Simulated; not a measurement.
# Cl6Se2Ti, a composed functional: a self-consistent calculation at fixed positions

Program: an electronic-structure code (development build), plane waves with its own PAW datasets. The cell is a known structure type with other elements put in, at an estimated volume. It was generated, and needn't be a real material.

## Input

Lengths are in Å, energies in eV and positions fractional. Keys for the starting density, mixing and convergence are left out.

```yaml
crystal:
  lattice:
    - [0.0, 4.761047, 4.761047]
    - [4.761047, 0.0, 4.761047]
    - [4.761047, 4.761047, 0.0]
  atoms:
    - { symbol: Cl, position: [0.76, 0.24, 0.24] }
    - { symbol: Cl, position: [0.24, 0.76, 0.24] }
    - { symbol: Cl, position: [0.24, 0.76, 0.76] }
    - { symbol: Cl, position: [0.76, 0.24, 0.76] }
    - { symbol: Cl, position: [0.24, 0.24, 0.76] }
    - { symbol: Cl, position: [0.76, 0.76, 0.24] }
    - { symbol: Se, position: [0.25, 0.25, 0.25] }
    - { symbol: Se, position: [0.75, 0.75, 0.75] }
    - { symbol: Ti, position: [0.0, 0.0, 0.0] }
kpoints:
  mp_grid: { grid: [2, 2, 2], shift: [0, 0, 0] }
magnetization:
  spin_polarized: false
scf:
  occupations: { method: fermi_dirac, width: 0.0127 }
hamiltonian:
  pseudopotentials: { kind: paw }
  xc: { preset: r2scan0, exx: 0.087 }
basis:
  ecutwfc: 500
```

## Result

The hybrid ran on the mesh above. Its free energy and density were then corrected to a 4×4×4 mesh, by adding the change that an r2SCAN run showed between the two meshes.

- Free energy: -19963.6087 eV per cell, -2218.1787 eV per atom (its zero depends on the PAW datasets)
- Valence electrons: 86
- k-points at the start of the run: 3
- Spin: not polarised

Electrons near each atom are the smooth valence density's integral over a sphere (radii in Å: Cl 1.28, Se 1.40, Ti 1.40). The spheres may overlap, only waves up to 11 Å⁻¹ are summed, and the values aren't ionic charges.

| Atom | Electrons |
|---|---|
| Cl 1 | 6.18 |
| Cl 2 | 6.18 |
| Cl 3 | 6.18 |
| Cl 4 | 6.18 |
| Cl 5 | 6.18 |
| Cl 6 | 6.18 |
| Se 7 | 14.36 |
| Se 8 | 14.36 |
| Ti 9 | 11.26 |

Long-wave Fourier components of the smooth valence density, as its integral over the cell times exp(-iG·r), in electrons:

| h k l | d, Å | Re | Im |
|---|---|---|---|
| 0 0 1 | 5.498 | 12.0 | 0.00 |
| 0 1 0 | 5.498 | 12.0 | 0.00 |
| 1 0 0 | 5.498 | 12.0 | 0.00 |
| 1 1 1 | 5.498 | 12.0 | 0.00 |
| 0 1 1 | 4.761 | -6.61 | 0.00 |
| 1 0 1 | 4.761 | -6.61 | 0.00 |
| 1 1 0 | 4.761 | -6.61 | 0.00 |
| 0 1 -1 | 3.367 | 22.7 | 0.00 |
| 1 0 -1 | 3.367 | 22.7 | 0.00 |
| 1 1 2 | 3.367 | 22.7 | 0.00 |
| 1 2 1 | 3.367 | 22.7 | 0.00 |
| 1 -1 0 | 3.367 | 22.7 | 0.00 |
| 2 1 1 | 3.367 | 22.7 | 0.00 |
| 0 1 2 | 2.871 | 6.44 | 0.00 |

This state isn't known to be the ground state.
